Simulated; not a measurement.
# Mn2Sr2Sn2, a composed functional: a self-consistent calculation at fixed positions

Program: an electronic-structure code (development build), plane waves with its own PAW datasets. The cell is strained, with displaced atoms. It was generated, and needn't be a real material.

## Input

Lengths are in Å, energies in eV and positions fractional. Keys for the starting density, mixing and convergence are left out.

```yaml
crystal:
  lattice:
    - [4.522342, -0.020365, 0.025885]
    - [-0.020365, 4.528176, 0.021466]
    - [0.043085, 0.03573, 7.610652]
  atoms:
    - { symbol: Mn, position: [0.740851, 0.255056, 0.491578] }
    - { symbol: Mn, position: [0.233024, 0.75464, 0.501883] }
    - { symbol: Sr, position: [0.259102, 0.261116, 0.177233] }
    - { symbol: Sr, position: [0.754988, 0.739854, 0.827332] }
    - { symbol: Sn, position: [0.230905, 0.249447, 0.707243] }
    - { symbol: Sn, position: [0.753172, 0.754609, 0.287] }
kpoints:
  mp_grid: { grid: [4, 4, 3], shift: [0.0, 0.0, 0.0] }
magnetization:
  spin_polarized: false
scf:
  occupations: { method: fermi_dirac }
  lower_state_search: "off"
hamiltonian:
  pseudopotentials: { kind: paw }
  xc: { exchange: pbe, correlation: pbe }
basis:
  ecutwfc: 420
```

## Result

- Free energy: -26933.7580 eV per cell, -4488.9597 eV per atom (its zero depends on the PAW datasets)
- Energy extrapolated to zero smearing: -26933.5659 eV per cell
- Valence electrons: 78
- k-points at the start of the run: 26
- Spin: not polarised

Electrons near each atom are the smooth valence density's integral over a sphere (radii in Å: Mn 1.40, Sr 1.40, Sn 1.40). The spheres may overlap, only waves up to 11 Å⁻¹ are summed, and the values aren't ionic charges.

| Atom | Electrons |
|---|---|
| Mn 1 | 14.23 |
| Mn 2 | 14.23 |
| Sr 3 | 8.08 |
| Sr 4 | 8.07 |
| Sn 5 | 12.40 |
| Sn 6 | 12.41 |

Long-wave Fourier components of the smooth valence density, as its integral over the cell times exp(-iG·r), in electrons:

| h k l | d, Å | Re | Im |
|---|---|---|---|
| 0 0 1 | 7.610 | -26.8 | -0.81 |
| 0 1 0 | 4.528 | -0.58 | 0.00 |
| 1 0 0 | 4.522 | 1.97 | 0.13 |
| 0 1 1 | 3.908 | 7.41 | 0.30 |
| 1 0 1 | 3.907 | 8.29 | 1.95 |
| 0 1 -1 | 3.875 | -8.18 | 0.67 |
| 1 0 -1 | 3.868 | -10.3 | -1.04 |
| 0 0 2 | 3.805 | -0.77 | 0.54 |
| 1 -1 0 | 3.214 | 5.76 | -1.75 |
| 1 1 0 | 3.185 | -5.50 | 0.93 |
| 1 -1 1 | 2.962 | 20.2 | 2.12 |
| 1 -1 -1 | 2.959 | 21.1 | 1.67 |
| 1 1 1 | 2.954 | -18.7 | -0.99 |
| 1 0 2 | 2.928 | -16.5 | -0.31 |

This state isn't known to be the ground state.
